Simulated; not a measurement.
# TbSb4, r2SCAN: a self-consistent calculation at fixed positions

Program: an electronic-structure code (development build), plane waves with its own PAW datasets. The cell is a known structure type with other elements put in, at an estimated volume. It was generated, and needn't be a real material.

## Input

Lengths are in Å, energies in eV and positions fractional. Keys for the starting density, mixing and convergence are left out.

```yaml
crystal:
  lattice:
    - [0.0, 4.931174, 0.0]
    - [4.931174, 0.0, 0.0]
    - [2.465587, 2.465587, -5.948588]
  atoms:
    - { symbol: Tb, position: [0.0, 0.0, 0.0] }
    - { symbol: Sb, position: [0.75, 0.25, 0.5] }
    - { symbol: Sb, position: [0.25, 0.75, 0.5] }
    - { symbol: Sb, position: [0.38299, 0.38299, 0.23402] }
    - { symbol: Sb, position: [0.61701, 0.61701, 0.76598] }
kpoints:
  mp_grid: { grid: [4, 4, 3], shift: [0.5, 0.5, 0.5] }
magnetization:
  spin_polarized: false
scf:
  occupations: { method: fermi_dirac, width: 0.0909 }
hamiltonian:
  pseudopotentials: { kind: paw }
  xc: r2scan
basis:
  ecutwfc: 500
```

## Result

- Free energy: -35946.6877 eV per cell, -7189.3375 eV per atom (its zero depends on the PAW datasets)
- Energy extrapolated to zero smearing: -35946.5686 eV per cell
- Valence electrons: 79
- k-points at the start of the run: 24 (the crystal's symmetry wasn't imposed)
- Spin: not polarised

Electrons near each atom are the smooth valence density's integral over a sphere (radii in Å: Tb 1.40, Sb 1.40). The spheres may overlap, only waves up to 11 Å⁻¹ are summed, and the values aren't ionic charges.

| Atom | Electrons |
|---|---|
| Tb 1 | 16.67 |
| Sb 2 | 13.12 |
| Sb 3 | 13.12 |
| Sb 4 | 13.17 |
| Sb 5 | 13.17 |

Long-wave Fourier components of the smooth valence density, as its integral over the cell times exp(-iG·r), in electrons:

| h k l | d, Å | Re | Im |
|---|---|---|---|
| 0 0 1 | 5.949 | -6.88 | 0.00 |
| 0 1 0 | 4.555 | -2.48 | 0.00 |
| 0 1 1 | 4.555 | -2.51 | 0.00 |
| 1 0 0 | 4.555 | -2.49 | 0.00 |
| 1 0 1 | 4.555 | -2.51 | 0.00 |
| 1 1 1 | 3.487 | 12.8 | 0.00 |
| 1 -1 0 | 3.487 | 12.8 | 0.00 |
| 0 1 2 | 3.090 | 22.6 | 0.00 |
| 0 1 -1 | 3.090 | 22.6 | 0.00 |
| 1 0 2 | 3.090 | 22.6 | 0.00 |
| 1 0 -1 | 3.090 | 22.6 | 0.00 |
| 1 1 0 | 3.008 | 31.2 | 0.00 |
| 1 1 2 | 3.008 | 31.2 | 0.00 |
| 1 -1 1 | 3.008 | 31.2 | 0.00 |

This state isn't known to be the ground state.
